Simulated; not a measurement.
# NiRh2Se4, PBE +U: a self-consistent calculation at fixed positions

Program: an electronic-structure code (development build), plane waves with its own PAW datasets. The cell is strained, with displaced atoms. It was generated, and needn't be a real material.

## Input

Lengths are in Å, energies in eV and positions fractional. Keys for the starting density, mixing and convergence are left out.

```yaml
crystal:
  lattice:
    - [0.014294, 3.659521, -0.01313]
    - [6.200665, 0.024607, -0.108671]
    - [-2.790292, 1.837781, -5.300633]
  atoms:
    - { symbol: Ni, position: [0.002922, 0.00085, 0.995398], spin: 2, spin_axis: [-0.35674, 0.6383, -0.68213] }
    - { symbol: Rh, position: [0.301943, 0.683558, 0.453152], spin: 1, spin_axis: [0.45759, 0.21146, 0.86365] }
    - { symbol: Rh, position: [0.723298, 0.304999, 0.543139], spin: 1, spin_axis: [-0.35674, 0.6383, -0.68213] }
    - { symbol: Se, position: [0.376033, 0.979407, 0.262817] }
    - { symbol: Se, position: [0.624872, 0.031451, 0.744094] }
    - { symbol: Se, position: [0.851379, 0.460822, 0.25456] }
    - { symbol: Se, position: [0.160824, 0.53348, 0.745174] }
kpoints:
  mp_grid: { grid: [5, 3, 4], shift: [0.0, 0.5, 0.5] }
magnetization:
  noncollinear: true
  spin_orbit: false
scf:
  occupations: { method: fermi_dirac, width: 0.0584 }
hamiltonian:
  pseudopotentials: { kind: paw }
  xc: pbe
  hubbard:
    projectors: all-electron-ortho-atomic
    sites: [{ species: Ni, l: d, u: 7.2, j: 0.99 }]
basis:
  ecutwfc: 420
```

## Result

- Free energy: -40520.3325 eV per cell, -5788.6189 eV per atom (its zero depends on the PAW datasets)
- Energy extrapolated to zero smearing: -40520.3177 eV per cell
- Valence electrons: 116
- k-points at the start of the run: 60
- Spin: spinor wavefunctions
- Total spin moment of the cell: about (-0.3, 0.5, -0.5) μB

Electrons near each atom are the smooth valence density's integral over a sphere (radii in Å: Ni 1.38, Rh 1.40, Se 1.40). The spheres may overlap, only waves up to 11 Å⁻¹ are summed, and the values aren't ionic charges. The spin moments are the program's own, under a smooth weight round each atom that overlaps its neighbours', so an atom can show some of a neighbour's spin and they needn't add up to the total.

| Atom | Electrons | Spin moment (x, y, z), μB |
|---|---|---|
| Ni 1 | 17.73 | -0.30, 0.53, -0.57 |
| Rh 2 | 16.75 | 0.01, -0.01, 0.01 |
| Rh 3 | 16.75 | 0.00, -0.01, 0.01 |
| Se 4 | 15.12 | 0.01, -0.02, 0.02 |
| Se 5 | 15.13 | 0.01, -0.01, 0.02 |
| Se 6 | 15.61 | 0.00, 0.00, 0.00 |
| Se 7 | 15.53 | 0.00, 0.00, -0.01 |

Eigenvalues of the Hubbard occupation matrices (spin and orbital together):

- Ni 1 3d: 0.20 0.84 0.92 0.97 0.97 0.98 0.98 0.98 0.98 0.99

Long-wave Fourier components of the smooth valence density, as the integral over the cell of the density times exp(-iG·r), in electrons:

| h k l | d, Å | Re | Im |
|---|---|---|---|
| 0 1 0 | 5.533 | 5.87 | -1.91 |
| 0 0 1 | 5.342 | -14.0 | 0.19 |
| 0 1 -1 | 5.189 | 19.9 | -0.29 |
| 1 0 1 | 3.469 | 17.1 | -0.12 |
| 1 0 0 | 3.454 | 5.14 | -0.27 |
| 0 1 1 | 3.190 | 25.8 | 0.78 |
| 1 1 0 | 3.160 | 14.8 | -0.64 |
| 1 -1 1 | 3.139 | 8.25 | -1.25 |
| 0 2 -1 | 3.092 | 14.5 | 0.64 |
| 0 1 -2 | 2.992 | 17.4 | -0.68 |
| 1 1 1 | 2.773 | -40.0 | 1.95 |
| 0 2 0 | 2.766 | 36.6 | -1.85 |
| 1 -1 0 | 2.745 | -34.4 | 2.01 |
| 0 0 2 | 2.671 | -10.8 | 1.96 |

This state isn't known to be the ground state.
